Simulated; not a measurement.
# DyPd3, PBE: a self-consistent calculation at fixed positions

Program: an electronic-structure code (development build), plane waves with its own PAW datasets. The cell matches entry 1527347 of the Crystallography Open Database, at 0.964 times its volume per atom.

## Input

Lengths are in Å, energies in eV and positions fractional. Keys for the starting density, mixing and convergence are left out.

```yaml
crystal:
  lattice:
    - [4.01600441, 0.0, 0.0]
    - [0.0, 4.01600441, 0.0]
    - [0.0, 0.0, 4.01600441]
  atoms:
    - { symbol: Dy, position: [0.0, 0.0, 0.0], spin: 5, spin_axis: [0.0, 0.0, 1.0] }
    - { symbol: Pd, position: [0.0, 0.5, 0.5], spin: -1, spin_axis: [0.0, 0.0, 1.0] }
    - { symbol: Pd, position: [0.5, 0.0, 0.5], spin: 1, spin_axis: [0.0, 0.0, 1.0] }
    - { symbol: Pd, position: [0.5, 0.5, 0.0], spin: -1, spin_axis: [0.0, 0.0, 1.0] }
kpoints:
  mp_grid: { grid: [5, 5, 5], shift: [0.5, 0.5, 0.5] }
magnetization:
  noncollinear: true
  spin_orbit: false
scf:
  occupations: { method: fermi_dirac }
hamiltonian:
  pseudopotentials: { kind: paw }
  xc: pbe
basis:
  ecutwfc: 420
```

## Result

- Free energy: -31526.8822 eV per cell, -7881.7205 eV per atom (its zero depends on the PAW datasets)
- Energy extrapolated to zero smearing: -31526.7738 eV per cell
- Valence electrons: 74
- k-points at the start of the run: 125 (the crystal's symmetry wasn't imposed)
- Spin: spinor wavefunctions
- Total spin moment of the cell: about (0.0, 0.0, 5.0) μB

Electrons near each atom are the smooth valence density's integral over a sphere (radii in Å: Dy 1.40, Pd 1.40). The spheres may overlap, only waves up to 11 Å⁻¹ are summed, and the values aren't ionic charges. The spin moments are the program's own, under a smooth weight round each atom that overlaps its neighbours', so an atom can show some of a neighbour's spin and they needn't add up to the total.

| Atom | Electrons | Spin moment (x, y, z), μB |
|---|---|---|
| Dy 1 | 18.07 | 0.00, 0.00, 4.69 |
| Pd 2 | 17.44 | 0.00, 0.00, 0.03 |
| Pd 3 | 17.44 | 0.00, 0.00, 0.03 |
| Pd 4 | 17.44 | 0.00, 0.00, 0.03 |

Long-wave Fourier components of the smooth valence density, as its integral over the cell times exp(-iG·r), in electrons:

| h k l | d, Å | Re | Im |
|---|---|---|---|
| 0 0 1 | 4.016 | 0.97 | 0.00 |
| 0 1 0 | 4.016 | 0.97 | 0.00 |
| 1 0 0 | 4.016 | 0.97 | 0.00 |
| 0 1 1 | 2.840 | 0.91 | 0.00 |
| 0 1 -1 | 2.840 | 0.91 | 0.00 |
| 1 0 1 | 2.840 | 0.91 | 0.00 |
| 1 0 -1 | 2.840 | 0.91 | 0.00 |
| 1 1 0 | 2.840 | 0.91 | 0.00 |
| 1 -1 0 | 2.840 | 0.91 | 0.00 |
| 1 1 1 | 2.319 | 37.1 | 0.00 |
| 1 1 -1 | 2.319 | 37.1 | 0.00 |
| 1 -1 1 | 2.319 | 37.1 | 0.00 |
| 1 -1 -1 | 2.319 | 37.1 | 0.00 |
| 0 0 2 | 2.008 | 30.9 | 0.00 |

This state isn't known to be the ground state. An open f shell has many self-consistent states, and a run often ends in a higher one.
